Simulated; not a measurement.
# Pb4Mg4Ba2, a composed functional: a self-consistent calculation at fixed positions

Program: an electronic-structure code (development build), plane waves with its own PAW datasets. The cell matches entry 7222660 of the Crystallography Open Database, at 1.002 times its volume per atom.

## Input

Lengths are in Å, energies in eV and positions fractional. Keys for the starting density, mixing and convergence are left out.

```yaml
crystal:
  lattice:
    - [5.003471, 0.0, 0.0]
    - [0.0, 5.003471, 0.0]
    - [0.0, 0.0, 12.118408]
  atoms:
    - { symbol: Pb, position: [0.0, 0.5, 0.867] }
    - { symbol: Pb, position: [0.5, 0.0, 0.133] }
    - { symbol: Mg, position: [0.0, 0.0, 0.0] }
    - { symbol: Mg, position: [0.5, 0.5, 0.0] }
    - { symbol: Mg, position: [0.0, 0.5, 0.631] }
    - { symbol: Mg, position: [0.5, 0.0, 0.369] }
    - { symbol: Ba, position: [0.0, 0.5, 0.253] }
    - { symbol: Ba, position: [0.5, 0.0, 0.747] }
    - { symbol: Pb, position: [0.0, 0.0, 0.5] }
    - { symbol: Pb, position: [0.5, 0.5, 0.5] }
kpoints:
  mp_grid: { grid: [4, 4, 2], shift: [0.0, 0.0, 0.0] }
magnetization:
  spin_polarized: false
scf:
  occupations: { method: fermi_dirac, width: 0.0839 }
  lower_state_search: "off"
hamiltonian:
  pseudopotentials: { kind: paw }
  xc: { exchange: r2scan, correlation: pbesol }
basis:
  ecutwfc: 500
```

## Result

- Free energy: -67409.4163 eV per cell, -6740.9416 eV per atom (its zero depends on the PAW datasets)
- Energy extrapolated to zero smearing: -67409.3840 eV per cell
- Valence electrons: 116
- k-points at the start of the run: 12
- Spin: not polarised

Electrons near each atom are the smooth valence density's integral over a sphere (radii in Å: Pb 1.40, Mg 1.40, Ba 1.40). The spheres may overlap, only waves up to 11 Å⁻¹ are summed, and the values aren't ionic charges.

| Atom | Electrons |
|---|---|
| Pb 1 | 12.22 |
| Pb 2 | 12.22 |
| Mg 3 | 8.83 |
| Mg 4 | 8.83 |
| Mg 5 | 8.92 |
| Mg 6 | 8.92 |
| Ba 7 | 7.34 |
| Ba 8 | 7.34 |
| Pb 9 | 12.14 |
| Pb 10 | 12.14 |

Long-wave Fourier components of the smooth valence density, as its integral over the cell times exp(-iG·r), in electrons:

| h k l | d, Å | Re | Im |
|---|---|---|---|
| 0 0 1 | 12.118 | -2.96 | 0.00 |
| 0 0 2 | 6.059 | 23.1 | 0.00 |
| 0 1 1 | 4.625 | 0.00 | -16.1 |
| 0 1 -1 | 4.625 | 0.00 | 16.1 |
| 1 0 1 | 4.625 | 0.00 | 16.1 |
| 1 0 -1 | 4.625 | 0.00 | -16.1 |
| 0 0 3 | 4.040 | -6.20 | 0.00 |
| 0 1 2 | 3.858 | 0.00 | -3.69 |
| 0 1 -2 | 3.858 | 0.00 | 3.69 |
| 1 0 2 | 3.858 | 0.00 | 3.69 |
| 1 0 -2 | 3.858 | 0.00 | -3.69 |
| 1 1 0 | 3.538 | -8.71 | 0.00 |
| 1 -1 0 | 3.538 | -8.71 | 0.00 |
| 1 1 1 | 3.396 | -3.30 | 0.00 |

This state isn't known to be the ground state.
